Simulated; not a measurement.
# I2Sr4N2, PBE0: a self-consistent calculation at fixed positions

Program: an electronic-structure code (development build), plane waves with its own PAW datasets. The cell is strained, with displaced atoms. It was generated, and needn't be a real material.

## Input

Lengths are in Å, energies in eV and positions fractional. Keys for the starting density, mixing and convergence are left out.

```yaml
crystal:
  lattice:
    - [5.821694, 3.346335, -0.015269]
    - [-1.98365, 3.420961, 0.079342]
    - [-0.069232, -2.144806, 7.449624]
  atoms:
    - { symbol: I, position: [0.008363, 0.992128, 0.007156] }
    - { symbol: I, position: [0.498353, 0.490322, 0.008709] }
    - { symbol: Sr, position: [0.121914, 0.333331, 0.671549] }
    - { symbol: Sr, position: [0.619054, 0.82463, 0.670858] }
    - { symbol: Sr, position: [0.385783, 0.165733, 0.3205] }
    - { symbol: Sr, position: [0.900157, 0.648476, 0.335201] }
    - { symbol: "N", position: [0.249442, 0.73708, 0.497034] }
    - { symbol: "N", position: [0.753397, 0.247578, 0.492534] }
kpoints:
  mp_grid: { grid: [2, 3, 2], shift: [0, 0, 0] }
magnetization:
  spin_polarized: false
scf:
  occupations: { method: fermi_dirac }
hamiltonian:
  pseudopotentials: { kind: paw }
  xc: pbe0
basis:
  ecutwfc: 420
```

## Result

The hybrid ran on the mesh above. Its free energy and density were then corrected to a 3×5×3 mesh, by adding the change that a PBE run showed between the two meshes.

- Free energy: -29996.1480 eV per cell, -3749.5185 eV per atom (its zero depends on the PAW datasets)
- Valence electrons: 84
- k-points at the start of the run: 8
- Spin: not polarised

Electrons near each atom are the smooth valence density's integral over a sphere (radii in Å: I 1.40, Sr 1.40, N 1.02). The spheres may overlap, only waves up to 11 Å⁻¹ are summed, and the values aren't ionic charges.

| Atom | Electrons |
|---|---|
| I 1 | 15.24 |
| I 2 | 15.24 |
| Sr 3 | 8.14 |
| Sr 4 | 8.12 |
| Sr 5 | 8.14 |
| Sr 6 | 8.19 |
| N 7 | 4.74 |
| N 8 | 4.72 |

Long-wave Fourier components of the smooth valence density, as its integral over the cell times exp(-iG·r), in electrons:

| h k l | d, Å | Re | Im |
|---|---|---|---|
| 0 0 1 | 7.482 | 4.85 | -1.94 |
| 1 0 0 | 6.637 | 0.47 | -1.62 |
| 1 0 -1 | 5.389 | -0.28 | -0.95 |
| 1 0 1 | 4.628 | -1.10 | -0.99 |
| 0 1 0 | 3.860 | -1.11 | -0.35 |
| 0 1 -1 | 3.784 | 1.71 | -0.66 |
| 0 0 2 | 3.741 | 19.5 | -1.95 |
| 1 0 -2 | 3.494 | 0.96 | -0.95 |
| 1 -1 0 | 3.391 | 18.0 | -1.54 |
| 1 1 -1 | 3.346 | 17.8 | 1.79 |
| 2 0 0 | 3.318 | 16.9 | -1.06 |
| 1 1 0 | 3.284 | 10.0 | 1.02 |
| 1 -1 1 | 3.231 | 9.94 | -1.34 |
| 2 0 -1 | 3.220 | 10.2 | 1.44 |

This state isn't known to be the ground state.
